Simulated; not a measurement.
# Cl6B2, PBE: a self-consistent calculation at fixed positions

Program: an electronic-structure code (development build), plane waves with its own PAW datasets. The cell is strained, with displaced atoms. It was generated, and needn't be a real material.

## Input

Lengths are in Å, energies in eV and positions fractional. Keys for the starting density, mixing and convergence are left out.

```yaml
crystal:
  lattice:
    - [3.125429, 5.258797, -0.189368]
    - [-3.000256, 5.186528, -0.165083]
    - [-0.026162, -0.220461, 6.624334]
  atoms:
    - { symbol: Cl, position: [0.044608, 0.35879, 0.199296] }
    - { symbol: Cl, position: [0.671421, 0.381313, 0.753672] }
    - { symbol: Cl, position: [0.620515, 0.009882, 0.25582] }
    - { symbol: Cl, position: [0.96495, 0.63321, 0.713646] }
    - { symbol: Cl, position: [0.346086, 0.626914, 0.231447] }
    - { symbol: Cl, position: [0.388098, 0.973771, 0.764001] }
    - { symbol: B, position: [0.317661, 0.349445, 0.240952] }
    - { symbol: B, position: [0.647511, 0.673154, 0.770551] }
kpoints:
  mp_grid: { grid: [4, 4, 3], shift: [0.5, 0.5, 0.0] }
magnetization:
  spin_polarized: false
scf:
  occupations: { method: fermi_dirac }
  lower_state_search: "off"
hamiltonian:
  pseudopotentials: { kind: paw }
  xc: pbe
basis:
  ecutwfc: 420
```

## Result

- Free energy: -6795.4191 eV per cell, -849.4274 eV per atom (its zero depends on the PAW datasets)
- Energy extrapolated to zero smearing: -6795.4191 eV per cell
- Valence electrons: 48
- k-points at the start of the run: 24
- Spin: not polarised

Electrons near each atom are the smooth valence density's integral over a sphere (radii in Å: Cl 1.28, B 1.15). The spheres may overlap, only waves up to 11 Å⁻¹ are summed, and the values aren't ionic charges.

| Atom | Electrons |
|---|---|
| Cl 1 | 6.42 |
| Cl 2 | 6.40 |
| Cl 3 | 6.19 |
| Cl 4 | 6.25 |
| Cl 5 | 6.32 |
| Cl 6 | 6.35 |
| B 7 | 3.35 |
| B 8 | 3.44 |

Long-wave Fourier components of the smooth valence density, as its integral over the cell times exp(-iG·r), in electrons:

| h k l | d, Å | Re | Im |
|---|---|---|---|
| 0 0 1 | 6.613 | 2.09 | 0.16 |
| 1 0 0 | 5.335 | -5.46 | 0.04 |
| 0 1 0 | 5.227 | -6.29 | 0.84 |
| 1 1 0 | 5.213 | -7.69 | -0.96 |
| 1 0 -1 | 4.236 | 6.87 | -1.65 |
| 1 1 -1 | 4.234 | -7.55 | -2.01 |
| 0 1 -1 | 4.158 | 3.93 | -1.08 |
| 1 0 1 | 4.073 | -7.40 | -1.19 |
| 0 1 1 | 4.046 | -5.06 | -1.85 |
| 1 1 1 | 3.967 | 7.23 | -1.80 |
| 0 0 2 | 3.307 | -25.0 | -3.60 |
| 1 -1 0 | 3.062 | -8.16 | 1.12 |
| 2 1 0 | 3.053 | -6.37 | 0.92 |
| 1 2 0 | 2.993 | -6.99 | 0.33 |

This state isn't known to be the ground state.
